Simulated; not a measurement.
# PAuNd, r2SCAN: a self-consistent calculation at fixed positions

Program: an electronic-structure code (development build), plane waves with its own PAW datasets. The cell is a known structure type with other elements put in, at an estimated volume. It was generated, and needn't be a real material.

## Input

Lengths are in Å, energies in eV and positions fractional. Keys for the starting density, mixing and convergence are left out.

```yaml
crystal:
  lattice:
    - [2.064024, 3.574994, 0.0]
    - [-2.064024, 3.574994, 0.0]
    - [0.0, 0.0, 6.693544]
  atoms:
    - { symbol: P, position: [0.3333, 0.3334, 0.226] }
    - { symbol: Au, position: [0.3333, 0.3334, 0.631] }
    - { symbol: Nd, position: [0.0, 0.0, 0.0] }
kpoints:
  mp_grid: { grid: [5, 5, 3], shift: [0.0, 0.0, 0.5] }
magnetization:
  spin_polarized: false
scf:
  occupations: { method: fermi_dirac }
  lower_state_search: standard
hamiltonian:
  pseudopotentials: { kind: paw }
  xc: r2scan
basis:
  ecutwfc: 500
```

## Result

- Free energy: -21265.9058 eV per cell, -7088.6353 eV per atom (its zero depends on the PAW datasets)
- Energy extrapolated to zero smearing: -21265.7272 eV per cell
- Valence electrons: 38
- k-points at the start of the run: 24
- Spin: not polarised

Electrons near each atom are the smooth valence density's integral over a sphere (radii in Å: P 1.39, Au 1.40, Nd 1.40). The spheres may overlap, only waves up to 11 Å⁻¹ are summed, and the values aren't ionic charges.

| Atom | Electrons |
|---|---|
| P 1 | 4.37 |
| Au 2 | 17.68 |
| Nd 3 | 11.43 |

Long-wave Fourier components of the smooth valence density, as its integral over the cell times exp(-iG·r), in electrons:

| h k l | d, Å | Re | Im |
|---|---|---|---|
| 0 0 1 | 6.694 | 0.50 | 8.42 |
| 0 1 0 | 3.575 | -0.12 | -13.8 |
| 1 0 0 | 3.575 | -0.10 | -13.8 |
| 1 1 0 | 3.575 | -0.10 | 13.8 |
| 0 0 2 | 3.347 | 4.17 | -13.7 |
| 0 1 1 | 3.153 | 17.0 | 3.22 |
| 0 1 -1 | 3.153 | 4.70 | 10.3 |
| 1 0 1 | 3.153 | 17.1 | 3.21 |
| 1 0 -1 | 3.153 | 4.69 | 10.3 |
| 1 1 1 | 3.153 | 4.69 | -10.3 |
| 1 1 -1 | 3.153 | 17.1 | -3.21 |
| 0 1 2 | 2.443 | -2.75 | 6.29 |
| 0 1 -2 | 2.443 | 14.2 | -3.56 |
| 1 0 2 | 2.443 | -2.74 | 6.26 |

This state isn't known to be the ground state.
